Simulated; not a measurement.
# S8Pd2P2LuNa, r2SCAN: a self-consistent calculation at fixed positions

Program: an electronic-structure code (development build), plane waves with its own PAW datasets. The cell is a crystal's, with a point defect. It was generated, and needn't be a real material.

## Input

Lengths are in Å, energies in eV and positions fractional. Keys for the starting density, mixing and convergence are left out.

```yaml
crystal:
  lattice:
    - [-0.034566, 7.373853, 0.019377]
    - [7.369482, -0.034566, -0.006193]
    - [3.672641, 3.653428, -6.191198]
  atoms:
    - { symbol: S, position: [0.29801, 0.48337, 0.690085] }
    - { symbol: S, position: [0.442444, 0.964298, 0.728997] }
    - { symbol: S, position: [0.997397, 0.81321, 0.684676] }
    - { symbol: S, position: [0.788453, 0.300338, 0.701197] }
    - { symbol: S, position: [0.200126, 0.71974, 0.327146] }
    - { symbol: S, position: [0.028406, 0.209729, 0.282753] }
    - { symbol: S, position: [0.520715, 0.970803, 0.289596] }
    - { symbol: S, position: [0.694745, 0.501059, 0.341062] }
    - { symbol: Pd, position: [0.983266, 0.523961, 0.974811] }
    - { symbol: Pd, position: [0.494075, 0.994932, 0.991505] }
    - { symbol: P, position: [0.255672, 0.755922, 0.501055] }
    - { symbol: P, position: [0.774774, 0.308059, 0.458267] }
    - { symbol: Lu, position: [0.197451, 0.270202, 0.551353] }
    - { symbol: Na, position: [0.738466, 0.729574, 0.513065] }
kpoints:
  mp_grid: { grid: [3, 3, 3], shift: [0.0, 0.0, 0.5] }
magnetization:
  spin_polarized: false
scf:
  occupations: { method: fermi_dirac }
  lower_state_search: "off"
hamiltonian:
  pseudopotentials: { kind: paw }
  xc: r2scan
basis:
  ecutwfc: 500
```

## Result

- Free energy: -38970.8285 eV per cell, -2783.6306 eV per atom (its zero depends on the PAW datasets)
- Energy extrapolated to zero smearing: -38970.7504 eV per cell
- Valence electrons: 128
- k-points at the start of the run: 14
- Spin: not polarised

Electrons near each atom are the smooth valence density's integral over a sphere (radii in Å: S 1.32, Pd 1.40, P 1.39, Lu 1.40, Na 1.40). The spheres may overlap, only waves up to 11 Å⁻¹ are summed, and the values aren't ionic charges.

| Atom | Electrons |
|---|---|
| S 1 | 5.60 |
| S 2 | 5.18 |
| S 3 | 5.60 |
| S 4 | 5.62 |
| S 5 | 5.96 |
| S 6 | 5.32 |
| S 7 | 5.62 |
| S 8 | 6.11 |
| Pd 9 | 17.26 |
| Pd 10 | 17.33 |
| P 11 | 6.52 |
| P 12 | 6.19 |
| Lu 13 | 22.64 |
| Na 14 | 8.22 |

Long-wave Fourier components of the smooth valence density, as its integral over the cell times exp(-iG·r), in electrons:

| h k l | d, Å | Re | Im |
|---|---|---|---|
| 1 0 0 | 6.352 | 6.88 | -13.9 |
| 0 1 1 | 6.339 | 12.9 | 10.9 |
| 0 1 0 | 6.330 | -4.35 | -9.34 |
| 1 0 1 | 6.323 | 0.10 | 16.7 |
| 0 0 1 | 6.198 | -17.8 | 10.9 |
| 1 -1 0 | 5.237 | -21.2 | 4.07 |
| 1 1 1 | 5.188 | -21.3 | -2.57 |
| 1 -1 -1 | 4.010 | -43.5 | -13.1 |
| 1 -1 1 | 3.990 | -44.3 | -5.80 |
| 1 1 0 | 3.983 | -46.0 | -9.85 |
| 1 1 2 | 3.973 | -40.3 | 4.14 |
| 2 0 1 | 3.687 | 45.4 | 12.6 |
| 0 2 1 | 3.685 | 45.3 | -10.9 |
| 1 0 -1 | 3.613 | -12.5 | 7.88 |

This state isn't known to be the ground state.
